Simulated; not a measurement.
# CsAu, a composed functional: a self-consistent calculation at fixed positions

Program: an electronic-structure code (development build), plane waves with its own PAW datasets. The system is an isolated atom, molecule or cluster in a periodic box.

## Input

Lengths are in Å, energies in eV and positions fractional. Keys for the starting density, mixing and convergence are left out.

```yaml
crystal:
  lattice:
    - [13.508901, 0.0, 0.0]
    - [0.0, 9.730695, 0.0]
    - [0.0, 0.0, 11.345469]
  atoms:
    - { symbol: Cs, position: [0.594761, 0.934263, 0.698651] }
    - { symbol: Au, position: [0.793629, 0.857335, 0.910638] }
kpoints:
  mp_grid: { grid: [1, 1, 1], shift: [0.0, 0.0, 0.0] }
magnetization:
  spin_polarized: false
scf:
  occupations: { method: gaussian, width: 0.147 }
  lower_state_search: "off"
hamiltonian:
  pseudopotentials: { kind: paw }
  xc: { exchange: r2scan, correlation: pbesol }
basis:
  ecutwfc: 500
```

## Result

- Free energy: -18871.8429 eV per cell, -9435.9214 eV per atom (its zero depends on the PAW datasets)
- Energy extrapolated to zero smearing: -18871.8429 eV per cell
- Valence electrons: 28
- k-points at the start of the run: 1
- Spin: not polarised

Electrons near each atom are the smooth valence density's integral over a sphere (radii in Å: Cs 1.40, Au 1.40). The spheres may overlap, only waves up to 11 Å⁻¹ are summed, and the values aren't ionic charges.

| Atom | Electrons |
|---|---|
| Cs 1 | 6.67 |
| Au 2 | 17.75 |

Long-wave Fourier components of the smooth valence density, as its integral over the cell times exp(-iG·r), in electrons:

| h k l | d, Å | Re | Im |
|---|---|---|---|
| 1 0 0 | 13.509 | -1.34 | 22.9 |
| 0 0 1 | 11.345 | 13.6 | 17.4 |
| 0 1 0 | 9.731 | 18.5 | 17.6 |
| 1 0 1 | 8.688 | -7.34 | 10.7 |
| 1 0 -1 | 8.688 | 19.4 | 16.8 |
| 1 1 0 | 7.896 | -17.6 | 16.0 |
| 1 -1 0 | 7.896 | 12.9 | 13.2 |
| 0 1 1 | 7.386 | -2.71 | 23.0 |
| 0 1 -1 | 7.386 | 17.6 | -1.13 |
| 2 0 0 | 6.755 | -12.6 | 2.79 |
| 1 1 1 | 6.481 | -15.2 | -0.10 |
| 1 1 -1 | 6.481 | 2.17 | 23.2 |
| 1 -1 1 | 6.481 | 5.67 | 9.28 |
| 1 -1 -1 | 6.481 | 23.6 | -1.18 |

This state isn't known to be the ground state.
